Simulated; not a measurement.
# TiYb, a composed functional: a self-consistent calculation at fixed positions

Program: an electronic-structure code (development build), plane waves with its own PAW datasets. The cell is a known structure type with other elements put in, at an estimated volume. It was generated, and needn't be a real material.

## Input

Lengths are in Å, energies in eV and positions fractional. Keys for the starting density, mixing and convergence are left out.

```yaml
crystal:
  lattice:
    - [3.49566401, 0.0, 0.0]
    - [0.0, 3.49566401, 0.0]
    - [0.0, 0.0, 3.49566401]
  atoms:
    - { symbol: Ti, position: [0.0, 0.0, 0.0], spin: 1.0 }
    - { symbol: Yb, position: [0.5, 0.5, 0.5], spin: 1.0 }
kpoints:
  mp_grid: { grid: [5, 5, 5], shift: [0, 0, 0] }
magnetization:
  spin_polarized: true
scf:
  occupations: { method: gaussian, width: 0.2321 }
hamiltonian:
  pseudopotentials: { kind: paw }
  xc: { preset: r2scan0, exx: 0.169 }
basis:
  ecutwfc: 500
```

## Result

- Free energy: -16304.2382 eV per cell, -8152.1191 eV per atom (its zero depends on the PAW datasets)
- Energy extrapolated to zero smearing: -16304.2323 eV per cell
- Valence electrons: 36
- k-points at the start of the run: 10
- Spin: collinear
- Total spin moment of the cell: about 2.6 μB

Electrons near each atom are the smooth valence density's integral over a sphere (radii in Å: Ti 1.40, Yb 1.40). The spheres may overlap, only waves up to 11 Å⁻¹ are summed, and the values aren't ionic charges. The spin moments are the program's own, from other spheres that don't overlap.

| Atom | Electrons | Spin moment, μB |
|---|---|---|
| Ti 1 | 10.80 | 1.08 |
| Yb 2 | 22.07 | 1.13 |

Long-wave Fourier components of the smooth valence density, as its integral over the cell times exp(-iG·r), in electrons:

| h k l | d, Å | Re | Im |
|---|---|---|---|
| 0 0 1 | 3.496 | -9.55 | 0.00 |
| 0 1 0 | 3.496 | -9.54 | 0.00 |
| 1 0 0 | 3.496 | -9.56 | 0.00 |
| 0 1 1 | 2.472 | 20.2 | 0.00 |
| 0 1 -1 | 2.472 | 20.3 | 0.00 |
| 1 0 1 | 2.472 | 20.2 | 0.00 |
| 1 0 -1 | 2.472 | 20.3 | 0.00 |
| 1 1 0 | 2.472 | 20.2 | 0.00 |
| 1 -1 0 | 2.472 | 20.2 | 0.00 |
| 1 1 1 | 2.018 | -7.04 | 0.00 |
| 1 1 -1 | 2.018 | -7.04 | 0.00 |
| 1 -1 1 | 2.018 | -7.04 | 0.00 |
| 1 -1 -1 | 2.018 | -7.04 | 0.00 |
| 0 0 2 | 1.748 | 14.1 | 0.00 |

This state isn't known to be the ground state.
